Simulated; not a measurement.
# LiBa2OsO6, r2SCAN +U: a self-consistent calculation at fixed positions

Program: an electronic-structure code (development build), plane waves with its own PAW datasets. The cell is strained, with displaced atoms. It was generated, and needn't be a real material.

## Input

Lengths are in Å, energies in eV and positions fractional. Keys for the starting density, mixing and convergence are left out.

```yaml
crystal:
  lattice:
    - [-0.039919, 3.954636, 3.918697]
    - [4.053601, -0.15892, 4.037698]
    - [3.939441, 3.959477, -0.04476]
  atoms:
    - { symbol: Li, position: [0.517066, 0.483059, 0.508509] }
    - { symbol: Ba, position: [0.24406, 0.246926, 0.251822] }
    - { symbol: Ba, position: [0.738582, 0.748958, 0.750211] }
    - { symbol: Os, position: [0.003778, 0.992755, 0.005599] }
    - { symbol: O, position: [0.774508, 0.233348, 0.243906] }
    - { symbol: O, position: [0.233549, 0.767843, 0.222992] }
    - { symbol: O, position: [0.235624, 0.7714, 0.758316] }
    - { symbol: O, position: [0.756588, 0.245723, 0.755362] }
    - { symbol: O, position: [0.226037, 0.226268, 0.767399] }
    - { symbol: O, position: [0.745085, 0.775637, 0.261121] }
kpoints:
  mp_grid: { grid: [4, 4, 4], shift: [0.0, 0.0, 0.5] }
magnetization:
  spin_polarized: false
scf:
  occupations: { method: fermi_dirac }
  lower_state_search: "off"
hamiltonian:
  pseudopotentials: { kind: paw }
  xc: r2scan
  hubbard:
    projectors: all-electron-ortho-atomic
    sites: [{ species: Os, l: d, u: 4.42, j: 0.94 }]
basis:
  ecutwfc: 500
```

## Result

- Free energy: -26945.4584 eV per cell, -2694.5458 eV per atom (its zero depends on the PAW datasets)
- Energy extrapolated to zero smearing: -26945.3842 eV per cell
- Valence electrons: 75
- k-points at the start of the run: 32
- Spin: not polarised

Electrons near each atom are the smooth valence density's integral over a sphere (radii in Å: Li 1.40, Ba 1.40, Os 1.40, O 0.95). The spheres may overlap, only waves up to 11 Å⁻¹ are summed, and the values aren't ionic charges.

| Atom | Electrons |
|---|---|
| Li 1 | 3.29 |
| Ba 2 | 7.40 |
| Ba 3 | 7.41 |
| Os 4 | 16.21 |
| O 5 | 5.72 |
| O 6 | 5.78 |
| O 7 | 5.73 |
| O 8 | 5.69 |
| O 9 | 5.77 |
| O 10 | 5.72 |

Eigenvalues of the Hubbard occupation matrices (for one spin):

- Os 4 5d: 0.48 0.48 0.58 0.60 0.67

Long-wave Fourier components of the smooth valence density, as the integral over the cell of the density times exp(-iG·r), in electrons:

| h k l | d, Å | Re | Im |
|---|---|---|---|
| 0 1 0 | 4.790 | 13.7 | 0.17 |
| 0 0 1 | 4.613 | 11.4 | -0.21 |
| 1 0 0 | 4.605 | 12.2 | 0.11 |
| 1 1 1 | 4.545 | 13.4 | 0.08 |
| 1 0 1 | 4.032 | 13.2 | -2.92 |
| 0 1 1 | 4.014 | 13.1 | -0.34 |
| 1 1 0 | 3.998 | 13.4 | -1.93 |
| 1 -1 0 | 2.900 | 8.10 | -0.38 |
| 0 1 -1 | 2.898 | 8.18 | 1.28 |
| 1 2 1 | 2.857 | 8.29 | 1.62 |
| 1 0 -1 | 2.808 | 7.67 | -1.30 |
| 1 1 2 | 2.792 | 7.35 | -1.61 |
| 2 1 1 | 2.783 | 7.56 | -2.12 |
| 1 -1 1 | 2.486 | 5.90 | -0.61 |

This state isn't known to be the ground state.
